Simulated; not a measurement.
# Cs2Ni2I5Se, PBE: a self-consistent calculation at fixed positions

Program: an electronic-structure code (development build), plane waves with its own PAW datasets. The cell is a crystal's, with a point defect. It was generated, and needn't be a real material.

## Input

Lengths are in Å, energies in eV and positions fractional. Keys for the starting density, mixing and convergence are left out.

```yaml
crystal:
  lattice:
    - [7.546275, -0.083884, 0.000428]
    - [-3.845783, 6.557634, 0.082526]
    - [0.000358, 0.080038, 6.478724]
  atoms:
    - { symbol: Cs, position: [0.349791, 0.675461, 0.736712] }
    - { symbol: Cs, position: [0.656981, 0.330172, 0.232075] }
    - { symbol: Ni, position: [0.990331, 0.988294, 0.038218] }
    - { symbol: Ni, position: [0.001727, 0.021154, 0.51059] }
    - { symbol: I, position: [0.144366, 0.281794, 0.256181] }
    - { symbol: I, position: [0.876144, 0.180579, 0.723911] }
    - { symbol: I, position: [0.675802, 0.838609, 0.242314] }
    - { symbol: I, position: [0.856775, 0.689853, 0.753628] }
    - { symbol: Se, position: [0.15426, 0.828745, 0.271397] }
    - { symbol: I, position: [0.347734, 0.172805, 0.76022] }
kpoints:
  mp_grid: { grid: [3, 3, 3], shift: [0.0, 0.5, 0.5] }
magnetization:
  spin_polarized: false
scf:
  occupations: { method: fermi_dirac }
  lower_state_search: "off"
hamiltonian:
  pseudopotentials: { kind: paw }
  xc: pbe
basis:
  ecutwfc: 420
```

## Result

- Free energy: -66058.7638 eV per cell, -6605.8764 eV per atom (its zero depends on the PAW datasets)
- Energy extrapolated to zero smearing: -66058.6213 eV per cell
- Valence electrons: 155
- k-points at the start of the run: 14
- Spin: not polarised

Electrons near each atom are the smooth valence density's integral over a sphere (radii in Å: Cs 1.40, Ni 1.38, I 1.40, Se 1.40). The spheres may overlap, only waves up to 11 Å⁻¹ are summed, and the values aren't ionic charges.

| Atom | Electrons |
|---|---|
| Cs 1 | 6.70 |
| Cs 2 | 6.70 |
| Ni 3 | 17.65 |
| Ni 4 | 17.82 |
| I 5 | 15.25 |
| I 6 | 15.19 |
| I 7 | 15.18 |
| I 8 | 15.13 |
| Se 9 | 14.83 |
| I 10 | 15.10 |

Long-wave Fourier components of the smooth valence density, as its integral over the cell times exp(-iG·r), in electrons:

| h k l | d, Å | Re | Im |
|---|---|---|---|
| 1 -1 0 | 6.593 | 47.3 | 0.68 |
| 0 1 0 | 6.513 | 46.7 | -2.87 |
| 0 0 1 | 6.477 | -3.22 | -2.55 |
| 1 0 0 | 6.467 | 47.7 | 0.52 |
| 0 1 1 | 4.651 | 10.8 | -3.16 |
| 1 -1 -1 | 4.649 | -9.17 | -0.51 |
| 1 0 1 | 4.606 | -13.2 | -0.24 |
| 1 -1 1 | 4.592 | 12.6 | -8.22 |
| 1 0 -1 | 4.547 | 5.22 | 5.10 |
| 0 1 -1 | 4.536 | -13.7 | 9.64 |
| 1 -2 0 | 3.800 | 15.2 | 7.59 |
| 2 -1 0 | 3.772 | 14.9 | 6.25 |
| 1 1 0 | 3.728 | 15.3 | -2.58 |
| 1 -2 -1 | 3.309 | -0.61 | -2.09 |

This state isn't known to be the ground state.
